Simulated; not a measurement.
# O2K5AgS, PBE: a self-consistent calculation at fixed positions

Program: an electronic-structure code (development build), plane waves with its own PAW datasets. The cell is a known structure type with other elements put in, then strained and with its atoms displaced. It was generated, and needn't be a real material.

## Input

Lengths are in Å, energies in eV and positions fractional. Keys for the starting density, mixing and convergence are left out.

```yaml
crystal:
  lattice:
    - [5.167495, -0.096527, 0.049001]
    - [-0.096527, 5.466913, -0.06724]
    - [0.088222, -0.12106, 9.551333]
  atoms:
    - { symbol: O, position: [0.018808, 0.992696, 0.221587] }
    - { symbol: O, position: [0.994638, 0.011549, 0.771702] }
    - { symbol: K, position: [0.502885, 0.00436, 0.269656] }
    - { symbol: K, position: [0.007837, 0.491283, 0.267932] }
    - { symbol: K, position: [0.506253, 0.999668, 0.732317] }
    - { symbol: K, position: [0.000763, 0.496413, 0.741199] }
    - { symbol: Ag, position: [0.004345, 0.994634, 0.001556] }
    - { symbol: K, position: [0.999476, 0.999068, 0.500101] }
    - { symbol: S, position: [0.517622, 0.508861, 0.497208] }
kpoints:
  mp_grid: { grid: [4, 4, 2], shift: [0.0, 0.0, 0.5] }
magnetization:
  spin_polarized: false
scf:
  occupations: { method: fermi_dirac, width: 0.0512 }
  lower_state_search: "off"
hamiltonian:
  pseudopotentials: { kind: paw }
  xc: pbe
basis:
  ecutwfc: 420
```

## Result

- Free energy: -17320.2450 eV per cell, -1924.4717 eV per atom (its zero depends on the PAW datasets)
- Energy extrapolated to zero smearing: -17320.2450 eV per cell
- Valence electrons: 82
- k-points at the start of the run: 16
- Spin: not polarised

Electrons near each atom are the smooth valence density's integral over a sphere (radii in Å: O 0.95, K 1.40, Ag 1.40, S 1.32). The spheres may overlap, only waves up to 11 Å⁻¹ are summed, and the values aren't ionic charges.

| Atom | Electrons |
|---|---|
| O 1 | 5.54 |
| O 2 | 5.53 |
| K 3 | 7.88 |
| K 4 | 7.85 |
| K 5 | 7.88 |
| K 6 | 7.85 |
| Ag 7 | 18.03 |
| K 8 | 7.87 |
| S 9 | 5.18 |

Long-wave Fourier components of the smooth valence density, as its integral over the cell times exp(-iG·r), in electrons:

| h k l | d, Å | Re | Im |
|---|---|---|---|
| 0 0 1 | 9.548 | 2.58 | -0.17 |
| 0 1 0 | 5.463 | 30.5 | 0.00 |
| 1 0 0 | 5.164 | 30.1 | -0.34 |
| 0 1 -1 | 4.792 | 15.0 | 0.35 |
| 0 0 2 | 4.774 | -10.2 | 0.33 |
| 0 1 1 | 4.692 | 15.4 | 0.25 |
| 1 0 1 | 4.577 | 14.5 | -1.00 |
| 1 0 -1 | 4.508 | 17.0 | -1.10 |
| 1 -1 0 | 3.822 | 10.6 | -0.42 |
| 1 1 0 | 3.687 | 10.3 | -0.67 |
| 0 1 -2 | 3.639 | 6.48 | 2.78 |
| 1 -1 1 | 3.586 | 7.39 | -1.00 |
| 0 1 2 | 3.552 | 7.02 | 0.10 |
| 1 0 2 | 3.538 | 6.32 | 0.13 |

This state isn't known to be the ground state.
